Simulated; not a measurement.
# In2Te4Ag2, a composed functional: a self-consistent calculation at fixed positions

Program: an electronic-structure code (development build), plane waves with its own PAW datasets. The cell is a slab in vacuum. It was generated, and needn't be a real material.

## Input

Lengths are in Å, energies in eV and positions fractional. Keys for the starting density, mixing and convergence are left out.

```yaml
crystal:
  lattice:
    - [6.288448, 0.0, 0.0]
    - [2.645847, 11.225197, 0.0]
    - [0.0, 0.0, 20.08598733]
  atoms:
    - { symbol: In, position: [0.532717, 0.959294, 0.42318059] }
    - { symbol: In, position: [0.333089, 0.350937, 0.4692481] }
    - { symbol: Te, position: [0.621916, 0.310579, 0.57681941] }
    - { symbol: Te, position: [0.771182, 0.921751, 0.53277446] }
    - { symbol: Te, position: [0.993106, 0.536932, 0.49272257] }
    - { symbol: Te, position: [0.200163, 0.156779, 0.44513185] }
    - { symbol: Ag, position: [0.143297, 0.729537, 0.51235899] }
    - { symbol: Ag, position: [0.938531, 0.115098, 0.56179666] }
kpoints:
  mp_grid: { grid: [3, 2, 1], shift: [0.5, 0.5, 0.0] }
magnetization:
  spin_polarized: false
scf:
  occupations: { method: fermi_dirac }
  lower_state_search: "off"
hamiltonian:
  pseudopotentials: { kind: paw }
  xc: { exchange: r2scan, correlation: pbe }
efield:
  axis: 3
  dipole_correction: true
basis:
  ecutwfc: 500
```

## Result

- Free energy: -54404.2669 eV per cell, -6800.5334 eV per atom (its zero depends on the PAW datasets)
- Energy extrapolated to zero smearing: -54404.1880 eV per cell
- Valence electrons: 128
- k-points at the start of the run: 3
- Spin: not polarised

Electrons near each atom are the smooth valence density's integral over a sphere (radii in Å: In 1.40, Te 1.40, Ag 1.40). The spheres may overlap, only waves up to 11 Å⁻¹ are summed, and the values aren't ionic charges.

| Atom | Electrons |
|---|---|
| In 1 | 11.37 |
| In 2 | 11.42 |
| Te 3 | 14.04 |
| Te 4 | 14.12 |
| Te 5 | 14.09 |
| Te 6 | 14.17 |
| Ag 7 | 17.93 |
| Ag 8 | 17.97 |

Long-wave Fourier components of the smooth valence density, as its integral over the cell times exp(-iG·r), in electrons:

| h k l | d, Å | Re | Im |
|---|---|---|---|
| 0 0 1 | 20.086 | -120 | 4.74 |
| 0 1 0 | 11.225 | 17.2 | -17.0 |
| 0 0 2 | 10.043 | 98.5 | -8.52 |
| 0 1 1 | 9.799 | -11.0 | 12.7 |
| 0 1 -1 | 9.799 | -18.4 | 15.1 |
| 0 1 2 | 7.485 | 2.60 | -4.57 |
| 0 1 -2 | 7.485 | 13.4 | -6.41 |
| 0 0 3 | 6.695 | -69.1 | 10.7 |
| 1 0 0 | 6.121 | 20.2 | -3.34 |
| 1 1 0 | 5.981 | -2.20 | 26.4 |
| 1 0 1 | 5.855 | -34.6 | 10.7 |
| 1 0 -1 | 5.855 | -7.21 | -1.85 |
| 0 1 3 | 5.750 | 5.13 | -4.32 |
| 0 1 -3 | 5.750 | -2.67 | -7.17 |

This state isn't known to be the ground state.
